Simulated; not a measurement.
# CsBeP2S7, LDA: a self-consistent calculation at fixed positions

Program: an electronic-structure code (development build), plane waves with its own PAW datasets. The cell is a known structure type with other elements put in, then strained and with its atoms displaced. It was generated, and needn't be a real material.

## Input

Lengths are in Å, energies in eV and positions fractional. Keys for the starting density, mixing and convergence are left out.

```yaml
crystal:
  lattice:
    - [4.316946, 4.64349, -0.058648]
    - [4.269147, -4.600495, 0.06117]
    - [0.887482, 0.088443, -6.586299]
  atoms:
    - { symbol: Cs, position: [0.909427, 0.132739, 0.995474] }
    - { symbol: Be, position: [0.462057, 0.508825, 0.530573] }
    - { symbol: P, position: [0.932464, 0.657165, 0.577383] }
    - { symbol: P, position: [0.369512, 0.056542, 0.402074] }
    - { symbol: S, position: [0.659775, 0.646145, 0.773665] }
    - { symbol: S, position: [0.387515, 0.317932, 0.22881] }
    - { symbol: S, position: [0.832263, 0.478394, 0.325347] }
    - { symbol: S, position: [0.470278, 0.14576, 0.645402] }
    - { symbol: S, position: [0.203468, 0.541734, 0.693384] }
    - { symbol: S, position: [0.463866, 0.830776, 0.281961] }
    - { symbol: S, position: [0.979521, 0.00594, 0.478489] }
kpoints:
  mp_grid: { grid: [3, 3, 3], shift: [0.5, 0.0, 0.0] }
magnetization:
  spin_polarized: false
scf:
  occupations: { method: fermi_dirac, width: 0.0326 }
  lower_state_search: "off"
hamiltonian:
  pseudopotentials: { kind: paw }
  xc: lda
basis:
  ecutwfc: 420
```

## Result

- Free energy: -13134.6699 eV per cell, -1194.0609 eV per atom (its zero depends on the PAW datasets)
- Energy extrapolated to zero smearing: -13134.6531 eV per cell
- Valence electrons: 63
- k-points at the start of the run: 14
- Spin: not polarised

Electrons near each atom are the smooth valence density's integral over a sphere (radii in Å: Cs 1.40, Be 1.31, P 1.39, S 1.32). The spheres may overlap, only waves up to 11 Å⁻¹ are summed, and the values aren't ionic charges.

| Atom | Electrons |
|---|---|
| Cs 1 | 6.68 |
| Be 2 | 2.11 |
| P 3 | 5.08 |
| P 4 | 6.21 |
| S 5 | 5.36 |
| S 6 | 5.50 |
| S 7 | 5.18 |
| S 8 | 5.53 |
| S 9 | 5.48 |
| S 10 | 5.71 |
| S 11 | 5.22 |

Long-wave Fourier components of the smooth valence density, as its integral over the cell times exp(-iG·r), in electrons:

| h k l | d, Å | Re | Im |
|---|---|---|---|
| 0 0 1 | 6.585 | -13.0 | -1.39 |
| 1 0 0 | 6.281 | -2.21 | 1.18 |
| 0 1 0 | 6.239 | 0.25 | -2.83 |
| 1 0 1 | 4.833 | 0.71 | 7.03 |
| 0 1 1 | 4.722 | -3.77 | -8.26 |
| 1 -1 0 | 4.621 | 2.83 | -2.05 |
| 0 1 -1 | 4.358 | 4.20 | -0.01 |
| 1 0 -1 | 4.303 | 3.07 | 0.97 |
| 1 1 0 | 4.255 | -3.48 | -1.30 |
| 1 -1 1 | 3.829 | -0.14 | 10.6 |
| 1 1 1 | 3.812 | -0.24 | -2.55 |
| 1 -1 -1 | 3.737 | 3.36 | 7.03 |
| 1 1 -1 | 3.375 | 9.83 | -1.97 |
| 0 0 2 | 3.292 | -4.62 | -0.20 |

This state isn't known to be the ground state.
